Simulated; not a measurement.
# Na2Fe2F6, PBE: a self-consistent calculation at fixed positions

Program: an electronic-structure code (development build), plane waves with its own PAW datasets. The cell is strained, with displaced atoms. It was generated, and needn't be a real material.

## Input

Lengths are in Å, energies in eV and positions fractional. Keys for the starting density, mixing and convergence are left out.

```yaml
crystal:
  lattice:
    - [3.130626, 0.016891, -0.021429]
    - [1.537835, -5.004967, -0.074822]
    - [0.050939, -0.093678, -7.553532]
  atoms:
    - { symbol: Na, position: [0.722216, 0.504589, 0.754371] }
    - { symbol: Na, position: [0.29984, 0.47566, 0.254429] }
    - { symbol: Fe, position: [0.993054, 0.994413, 0.998105] }
    - { symbol: Fe, position: [0.019291, 0.009147, 0.50968] }
    - { symbol: F, position: [0.069331, 0.83375, 0.753154] }
    - { symbol: F, position: [0.896978, 0.184131, 0.253115] }
    - { symbol: F, position: [0.639935, 0.745917, 0.050784] }
    - { symbol: F, position: [0.41325, 0.239729, 0.546234] }
    - { symbol: F, position: [0.391729, 0.252412, 0.942689] }
    - { symbol: F, position: [0.636006, 0.753231, 0.441223] }
kpoints:
  mp_grid: { grid: [6, 4, 3], shift: [0.0, 0.5, 0.5] }
magnetization:
  spin_polarized: false
scf:
  occupations: { method: fermi_dirac }
  lower_state_search: "off"
hamiltonian:
  pseudopotentials: { kind: paw }
  xc: pbe
basis:
  ecutwfc: 420
```

## Result

- Free energy: -16786.4712 eV per cell, -1678.6471 eV per atom (its zero depends on the PAW datasets)
- Energy extrapolated to zero smearing: -16786.4254 eV per cell
- Valence electrons: 92
- k-points at the start of the run: 36
- Spin: not polarised

Electrons near each atom are the smooth valence density's integral over a sphere (radii in Å: Na 1.40, Fe 1.40, F 0.96). The spheres may overlap, only waves up to 11 Å⁻¹ are summed, and the values aren't ionic charges.

| Atom | Electrons |
|---|---|
| Na 1 | 8.33 |
| Na 2 | 8.45 |
| Fe 3 | 15.65 |
| Fe 4 | 15.77 |
| F 5 | 6.71 |
| F 6 | 6.71 |
| F 7 | 6.70 |
| F 8 | 6.72 |
| F 9 | 6.70 |
| F 10 | 6.68 |

Long-wave Fourier components of the smooth valence density, as its integral over the cell times exp(-iG·r), in electrons:

| h k l | d, Å | Re | Im |
|---|---|---|---|
| 0 0 1 | 7.551 | -0.01 | 0.80 |
| 0 1 0 | 5.012 | 18.3 | -1.59 |
| 0 1 1 | 4.225 | -4.96 | 3.28 |
| 0 1 -1 | 4.128 | 3.55 | 0.09 |
| 0 0 2 | 3.776 | 17.5 | 1.20 |
| 0 1 2 | 3.053 | 31.4 | -1.11 |
| 1 0 0 | 2.998 | 12.7 | 2.43 |
| 0 1 -2 | 2.980 | 30.7 | 2.38 |
| 1 1 0 | 2.978 | 18.9 | 1.00 |
| 1 0 1 | 2.791 | -1.74 | 3.50 |
| 1 1 1 | 2.791 | 2.30 | 3.30 |
| 1 0 -1 | 2.781 | 3.03 | -0.10 |
| 1 1 -1 | 2.752 | -2.32 | 1.05 |
| 0 0 3 | 2.517 | -0.05 | 1.95 |

This state isn't known to be the ground state.
